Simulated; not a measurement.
# Sn2Lu2As2, r2SCAN: a self-consistent calculation at fixed positions

Program: an electronic-structure code (development build), plane waves with its own PAW datasets. The cell is a known structure type with other elements put in, then strained and with its atoms displaced. It was generated, and needn't be a real material.

## Input

Lengths are in Å, energies in eV and positions fractional. Keys for the starting density, mixing and convergence are left out.

```yaml
crystal:
  lattice:
    - [4.565204, -0.038683, 0.068191]
    - [-2.316102, 4.023074, -0.083135]
    - [0.106399, -0.088354, 7.218245]
  atoms:
    - { symbol: Sn, position: [0.334946, 0.670554, 0.273977] }
    - { symbol: Sn, position: [0.650597, 0.331792, 0.77978] }
    - { symbol: Lu, position: [0.008765, 0.008231, 0.993355] }
    - { symbol: Lu, position: [0.003007, 0.992755, 0.496816] }
    - { symbol: As, position: [0.332417, 0.655852, 0.682759] }
    - { symbol: As, position: [0.680986, 0.343951, 0.182052] }
kpoints:
  mp_grid: { grid: [5, 5, 3], shift: [0.5, 0.5, 0.5] }
magnetization:
  spin_polarized: false
scf:
  occupations: { method: fermi_dirac }
  lower_state_search: "off"
hamiltonian:
  pseudopotentials: { kind: paw }
  xc: r2scan
basis:
  ecutwfc: 500
```

## Result

- Free energy: -51294.5366 eV per cell, -8549.0894 eV per atom (its zero depends on the PAW datasets)
- Energy extrapolated to zero smearing: -51294.4771 eV per cell
- Valence electrons: 108
- k-points at the start of the run: 38
- Spin: not polarised

Electrons near each atom are the smooth valence density's integral over a sphere (radii in Å: Sn 1.40, Lu 1.40, As 1.40). The spheres may overlap, only waves up to 11 Å⁻¹ are summed, and the values aren't ionic charges.

| Atom | Electrons |
|---|---|
| Sn 1 | 12.43 |
| Sn 2 | 12.44 |
| Lu 3 | 22.88 |
| Lu 4 | 22.87 |
| As 5 | 14.17 |
| As 6 | 14.18 |

Long-wave Fourier components of the smooth valence density, as its integral over the cell times exp(-iG·r), in electrons:

| h k l | d, Å | Re | Im |
|---|---|---|---|
| 0 0 1 | 7.214 | 0.49 | 0.45 |
| 0 1 0 | 4.002 | 16.6 | -0.06 |
| 1 -1 0 | 3.992 | 18.7 | -1.35 |
| 1 0 0 | 3.937 | 17.6 | -1.51 |
| 0 0 2 | 3.607 | 5.05 | -8.32 |
| 1 -1 1 | 3.550 | -1.89 | -7.57 |
| 0 1 -1 | 3.536 | 0.52 | -12.4 |
| 1 0 1 | 3.475 | 2.74 | 8.90 |
| 0 1 1 | 3.465 | -1.01 | -11.7 |
| 1 -1 -1 | 3.439 | 1.30 | -11.5 |
| 1 0 -1 | 3.436 | -2.79 | 10.9 |
| 1 -1 2 | 2.728 | 45.7 | 5.29 |
| 0 1 -2 | 2.712 | 45.3 | -7.77 |
| 1 0 2 | 2.678 | 45.1 | 4.76 |

This state isn't known to be the ground state.
